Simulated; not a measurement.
# Ir2B2Cu, r2SCAN: a self-consistent calculation at fixed positions

Program: an electronic-structure code (development build), plane waves with its own PAW datasets. The cell is a known structure type with other elements put in, at an estimated volume. It was generated, and needn't be a real material.

## Input

Lengths are in Å, energies in eV and positions fractional. Keys for the starting density, mixing and convergence are left out.

```yaml
crystal:
  lattice:
    - [0.0, 3.448152, 0.0]
    - [3.448152, 0.0, 0.0]
    - [1.724076, 1.724076, -4.997848]
  atoms:
    - { symbol: Ir, position: [0.75, 0.25, 0.5] }
    - { symbol: Ir, position: [0.25, 0.75, 0.5] }
    - { symbol: B, position: [0.375, 0.375, 0.25] }
    - { symbol: B, position: [0.625, 0.625, 0.75] }
    - { symbol: Cu, position: [0.0, 0.0, 0.0] }
kpoints:
  mp_grid: { grid: [6, 6, 4], shift: [0.0, 0.0, 0.5] }
magnetization:
  spin_polarized: false
scf:
  occupations: { method: fermi_dirac }
  lower_state_search: "off"
hamiltonian:
  pseudopotentials: { kind: paw }
  xc: r2scan
basis:
  ecutwfc: 500
```

## Result

- Free energy: -30839.1141 eV per cell, -6167.8228 eV per atom (its zero depends on the PAW datasets)
- Energy extrapolated to zero smearing: -30839.0809 eV per cell
- Valence electrons: 59
- k-points at the start of the run: 42
- Spin: not polarised

Electrons near each atom are the smooth valence density's integral over a sphere (radii in Å: Ir 1.40, B 1.15, Cu 1.40). The spheres may overlap, only waves up to 11 Å⁻¹ are summed, and the values aren't ionic charges.

| Atom | Electrons |
|---|---|
| Ir 1 | 16.95 |
| Ir 2 | 16.95 |
| B 3 | 3.11 |
| B 4 | 3.11 |
| Cu 5 | 18.16 |

Long-wave Fourier components of the smooth valence density, as its integral over the cell times exp(-iG·r), in electrons:

| h k l | d, Å | Re | Im |
|---|---|---|---|
| 0 0 1 | 4.998 | -10.6 | 0.00 |
| 0 1 0 | 3.260 | 12.9 | 0.00 |
| 0 1 1 | 3.260 | 12.9 | 0.00 |
| 1 0 0 | 3.260 | 12.9 | 0.00 |
| 1 0 1 | 3.260 | 12.9 | 0.00 |
| 0 0 2 | 2.499 | 27.5 | 0.00 |
| 1 1 1 | 2.438 | -0.86 | 0.00 |
| 1 -1 0 | 2.438 | -0.86 | 0.00 |
| 0 1 2 | 2.396 | 14.3 | 0.00 |
| 0 1 -1 | 2.396 | 14.3 | 0.00 |
| 1 0 2 | 2.396 | 14.3 | 0.00 |
| 1 0 -1 | 2.396 | 14.3 | 0.00 |
| 1 1 0 | 2.191 | 25.5 | 0.00 |
| 1 1 2 | 2.191 | 25.5 | 0.00 |

This state isn't known to be the ground state.
